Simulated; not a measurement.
# I2O4Sr2Bi, a composed functional: a self-consistent calculation at fixed positions

Program: an electronic-structure code (development build), plane waves with its own PAW datasets. The cell is a crystal's, with a point defect. It was generated, and needn't be a real material.

## Input

Lengths are in Å, energies in eV and positions fractional. Keys for the starting density, mixing and convergence are left out.

```yaml
crystal:
  lattice:
    - [5.952133, -0.191644, -0.08518]
    - [3.196916, -6.619463, -0.026095]
    - [0.083207, 0.013982, -5.759711]
  atoms:
    - { symbol: I, position: [0.72727, 0.507753, 0.688574] }
    - { symbol: I, position: [0.265685, 0.484529, 0.238155] }
    - { symbol: O, position: [0.280449, 0.985883, 0.971031] }
    - { symbol: O, position: [0.762058, 0.001625, 0.510799] }
    - { symbol: O, position: [0.786479, 0.993981, 0.009553] }
    - { symbol: O, position: [0.237874, 0.011886, 0.527374] }
    - { symbol: Sr, position: [0.430093, 0.197549, 0.755548] }
    - { symbol: Sr, position: [0.605749, 0.816667, 0.268849] }
    - { symbol: Bi, position: [0.084477, 0.862765, 0.729124] }
kpoints:
  mp_grid: { grid: [4, 3, 3], shift: [0.5, 0.0, 0.5] }
magnetization:
  spin_polarized: false
scf:
  occupations: { method: gaussian, width: 0.1072 }
  lower_state_search: "off"
hamiltonian:
  pseudopotentials: { kind: paw }
  xc: { exchange: { b88: 0.82, rpbe: 0.18 }, correlation: pbe }
basis:
  ecutwfc: 420
```

## Result

- Free energy: -36889.1206 eV per cell, -4098.7912 eV per atom (its zero depends on the PAW datasets)
- Energy extrapolated to zero smearing: -36889.0857 eV per cell
- Valence electrons: 93
- k-points at the start of the run: 18
- Spin: not polarised

Electrons near each atom are the smooth valence density's integral over a sphere (radii in Å: I 1.40, O 0.95, Sr 1.40, Bi 1.40). The spheres may overlap, only waves up to 11 Å⁻¹ are summed, and the values aren't ionic charges.

| Atom | Electrons |
|---|---|
| I 1 | 15.10 |
| I 2 | 15.09 |
| O 3 | 5.46 |
| O 4 | 5.57 |
| O 5 | 5.47 |
| O 6 | 5.55 |
| Sr 7 | 8.16 |
| Sr 8 | 8.10 |
| Bi 9 | 12.81 |

Long-wave Fourier components of the smooth valence density, as its integral over the cell times exp(-iG·r), in electrons:

| h k l | d, Å | Re | Im |
|---|---|---|---|
| 0 1 0 | 6.513 | 7.22 | 8.74 |
| 0 0 1 | 5.758 | -6.61 | 12.9 |
| 1 1 0 | 5.545 | 1.71 | 5.69 |
| 1 0 0 | 5.275 | -4.73 | -4.51 |
| 0 1 -1 | 4.327 | 0.46 | -10.2 |
| 0 1 1 | 4.300 | 5.04 | 7.75 |
| 1 1 1 | 4.044 | 14.1 | 17.0 |
| 1 1 -1 | 3.946 | -16.2 | -5.59 |
| 1 0 1 | 3.946 | -11.3 | 1.44 |
| 1 0 -1 | 3.836 | 9.76 | -12.2 |
| 1 2 0 | 3.621 | 7.68 | 7.90 |
| 1 -1 0 | 3.400 | 8.70 | -8.56 |
| 0 2 0 | 3.256 | 31.2 | 10.4 |
| 1 2 1 | 3.083 | -34.5 | -1.72 |

This state isn't known to be the ground state.
